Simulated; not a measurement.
# Er2Cl6, PBE: a self-consistent calculation at fixed positions

Program: an electronic-structure code (development build), plane waves with its own PAW datasets. The cell is strained, with displaced atoms. It was generated, and needn't be a real material.

## Input

Lengths are in Å, energies in eV and positions fractional. Keys for the starting density, mixing and convergence are left out.

```yaml
crystal:
  lattice:
    - [3.407283, 5.882104, -0.006845]
    - [3.415794, -5.887034, 0.011325]
    - [2.251488, 0.007505, -5.908241]
  atoms:
    - { symbol: Er, position: [0.168222, 0.846271, 0.011971] }
    - { symbol: Er, position: [0.8413, 0.163054, 0.998883] }
    - { symbol: Cl, position: [0.220537, 0.202384, 0.762437] }
    - { symbol: Cl, position: [0.781218, 0.777466, 0.246475] }
    - { symbol: Cl, position: [0.402921, 0.04766, 0.248023] }
    - { symbol: Cl, position: [0.937932, 0.587952, 0.731826] }
    - { symbol: Cl, position: [0.583805, 0.953451, 0.729649] }
    - { symbol: Cl, position: [0.0579, 0.41135, 0.232866] }
kpoints:
  mp_grid: { grid: [3, 3, 3], shift: [0.0, 0.5, 0.5] }
magnetization:
  spin_polarized: false
scf:
  occupations: { method: fermi_dirac }
  lower_state_search: "off"
hamiltonian:
  pseudopotentials: { kind: paw }
  xc: pbe
basis:
  ecutwfc: 420
```

## Result

- Free energy: -30664.6241 eV per cell, -3833.0780 eV per atom (its zero depends on the PAW datasets)
- Energy extrapolated to zero smearing: -30663.9932 eV per cell
- Valence electrons: 86
- k-points at the start of the run: 14
- Spin: not polarised

Electrons near each atom are the smooth valence density's integral over a sphere (radii in Å: Er 1.40, Cl 1.28). The spheres may overlap, only waves up to 11 Å⁻¹ are summed, and the values aren't ionic charges.

| Atom | Electrons |
|---|---|
| Er 1 | 20.01 |
| Er 2 | 19.91 |
| Cl 3 | 6.28 |
| Cl 4 | 6.25 |
| Cl 5 | 6.25 |
| Cl 6 | 6.17 |
| Cl 7 | 6.19 |
| Cl 8 | 6.24 |

Long-wave Fourier components of the smooth valence density, as its integral over the cell times exp(-iG·r), in electrons:

| h k l | d, Å | Re | Im |
|---|---|---|---|
| 0 0 1 | 5.910 | 38.0 | -1.31 |
| 1 -1 0 | 5.885 | -19.5 | -1.25 |
| 0 1 0 | 5.613 | 24.4 | -0.46 |
| 1 0 0 | 5.601 | 22.7 | -0.85 |
| 1 0 1 | 4.906 | 18.8 | -2.60 |
| 0 1 1 | 4.903 | 22.1 | -1.85 |
| 1 -1 1 | 4.176 | -14.4 | 0.57 |
| 1 -1 -1 | 4.163 | -13.5 | 0.14 |
| 0 1 -1 | 3.554 | 14.6 | -1.32 |
| 1 0 -1 | 3.548 | 17.4 | -0.55 |
| 1 1 1 | 3.347 | 30.4 | -3.18 |
| 1 -2 0 | 3.345 | -30.8 | -1.37 |
| 2 -1 0 | 3.338 | -30.4 | 0.92 |
| 1 1 0 | 3.189 | 8.27 | -2.62 |

This state isn't known to be the ground state.
